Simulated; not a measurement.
# Ir3RbS2, PBE with spin-orbit coupling: a self-consistent calculation at fixed positions

Program: an electronic-structure code (development build), plane waves with its own PAW datasets. The cell is a known structure type with other elements put in, at an estimated volume. It was generated, and needn't be a real material.

## Input

Lengths are in Å, energies in eV and positions fractional. Keys for the starting density, mixing and convergence are left out.

```yaml
crystal:
  lattice:
    - [5.867383, 0.0, 0.0]
    - [-2.933692, 5.081305, 0.0]
    - [0.0, 0.0, 5.014923]
  atoms:
    - { symbol: Ir, position: [0.5, 0.0, 0.0], spin: 1, spin_axis: [1.0, 0.0, 0.0] }
    - { symbol: Ir, position: [0.0, 0.5, 0.0], spin: 1, spin_axis: [1.0, 0.0, 0.0] }
    - { symbol: Ir, position: [0.5, 0.5, 0.0], spin: 1, spin_axis: [1.0, 0.0, 0.0] }
    - { symbol: Rb, position: [0.0, 0.0, 0.5] }
    - { symbol: S, position: [0.6667, 0.3333, 0.325] }
    - { symbol: S, position: [0.3333, 0.6667, 0.675] }
kpoints:
  mp_grid: { grid: [4, 4, 4], shift: [0.0, 0.0, 0.0] }
magnetization:
  noncollinear: true
  spin_orbit: true
scf:
  occupations: { method: cold, width: 0.2632 }
hamiltonian:
  pseudopotentials: { kind: paw_fr }
  xc: pbe
basis:
  ecutwfc: 420
```

## Result

- Free energy: -40972.0763 eV per cell, -6828.6794 eV per atom (its zero depends on the PAW datasets)
- Energy extrapolated to zero smearing: -40972.0842 eV per cell
- Valence electrons: 72
- k-points at the start of the run: 36
- Spin: spinor wavefunctions, with every site's spin moment under 0.01 μB

Electrons near each atom are the smooth valence density's integral over a sphere (radii in Å: Ir 1.40, Rb 1.40, S 1.32). The spheres may overlap, only waves up to 11 Å⁻¹ are summed, and the values aren't ionic charges.

| Atom | Electrons |
|---|---|
| Ir 1 | 15.76 |
| Ir 2 | 15.76 |
| Ir 3 | 15.76 |
| Rb 4 | 7.46 |
| S 5 | 5.51 |
| S 6 | 5.51 |

Long-wave Fourier components of the smooth valence density, as its integral over the cell times exp(-iG·r), in electrons:

| h k l | d, Å | Re | Im |
|---|---|---|---|
| 0 1 0 | 5.081 | -11.8 | 0.00 |
| 1 -1 0 | 5.081 | -11.8 | 0.00 |
| 1 0 0 | 5.081 | -11.8 | 0.00 |
| 0 0 1 | 5.015 | 31.0 | 0.00 |
| 0 1 1 | 3.569 | -19.9 | 0.00 |
| 0 1 -1 | 3.569 | -9.94 | 0.00 |
| 1 -1 1 | 3.569 | -19.9 | 0.00 |
| 1 -1 -1 | 3.569 | -9.94 | 0.00 |
| 1 0 1 | 3.569 | -9.94 | 0.00 |
| 1 0 -1 | 3.569 | -19.9 | 0.00 |
| 1 -2 0 | 2.934 | -0.82 | 0.00 |
| 1 1 0 | 2.934 | -0.82 | 0.00 |
| 2 -1 0 | 2.934 | -0.82 | 0.00 |
| 0 2 0 | 2.541 | 26.1 | 0.00 |

This state isn't known to be the ground state.
